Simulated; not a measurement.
# TaCrN2, PBE: a self-consistent calculation at fixed positions

Program: an electronic-structure code (development build), plane waves with its own PAW datasets. The cell is a known structure type with other elements put in, at an estimated volume. It was generated, and needn't be a real material.

## Input

Lengths are in Å, energies in eV and positions fractional. Keys for the starting density, mixing and convergence are left out.

```yaml
crystal:
  lattice:
    - [3.11574208, 0.0, 0.0]
    - [-1.55787054, 2.69831591, 0.0]
    - [0.0, -1.79887428, 5.77512086]
  atoms:
    - { symbol: Ta, position: [0.5, 0.0, 0.5] }
    - { symbol: Cr, position: [0.0, 0.0, 0.0], spin: 3, spin_axis: [1.0, 0.0, 0.0] }
    - { symbol: "N", position: [0.119, 0.238, 0.357] }
    - { symbol: "N", position: [0.881, 0.762, 0.643] }
kpoints:
  mp_grid: { grid: [7, 7, 3], shift: [0.0, 0.0, 0.0] }
magnetization:
  noncollinear: true
  spin_orbit: false
  spin_spiral: { q: [0.25, 0.0, 0.0] }
scf:
  occupations: { method: fermi_dirac }
hamiltonian:
  pseudopotentials: { kind: paw }
  xc: pbe
basis:
  ecutwfc: 420
```

## Result

- Free energy: -14078.3665 eV per cell, -3519.5916 eV per atom (its zero depends on the PAW datasets)
- Energy extrapolated to zero smearing: -14078.3346 eV per cell
- Valence electrons: 37
- k-points at the start of the run: 74
- Spin: spinor wavefunctions

Electrons near each atom are the smooth valence density's integral over a sphere (radii in Å: Ta 1.40, Cr 1.40, N 1.02). The spheres may overlap, only waves up to 11 Å⁻¹ are summed, and the values aren't ionic charges. The spin moments are the program's own, under a smooth weight round each atom that overlaps its neighbours', so an atom can show some of a neighbour's spin and they needn't add up to the total. Each is in the spiral's frame at its atom.

| Atom | Electrons | Spin moment (x, y, z), μB |
|---|---|---|
| Ta 1 | 12.36 | 0.02, 0.00, 0.00 |
| Cr 2 | 13.18 | 2.94, 0.00, 0.00 |
| N 3 | 5.29 | 0.10, -0.02, 0.00 |
| N 4 | 5.29 | 0.10, 0.02, 0.00 |

Long-wave Fourier components of the smooth valence density, as its integral over the cell times exp(-iG·r), in electrons:

| h k l | d, Å | Re | Im |
|---|---|---|---|
| 0 0 1 | 5.775 | -3.82 | 0.00 |
| 0 0 2 | 2.888 | 13.9 | 0.00 |
| 0 1 -1 | 2.666 | 7.65 | 0.00 |
| 1 0 0 | 2.666 | 7.63 | 0.00 |
| 1 -1 0 | 2.666 | 7.65 | 0.00 |
| 1 -1 1 | 2.576 | 14.2 | 0.00 |
| 0 1 0 | 2.576 | 14.2 | 0.00 |
| 1 0 -1 | 2.576 | 14.2 | 0.00 |
| 0 1 -2 | 2.290 | 6.87 | 0.00 |
| 1 0 1 | 2.290 | 6.84 | 0.00 |
| 1 -1 -1 | 2.290 | 6.87 | 0.00 |
| 0 1 1 | 2.129 | -0.79 | 0.00 |
| 1 -1 2 | 2.129 | -0.79 | 0.00 |
| 1 0 -2 | 2.129 | -0.81 | 0.00 |

This state isn't known to be the ground state.
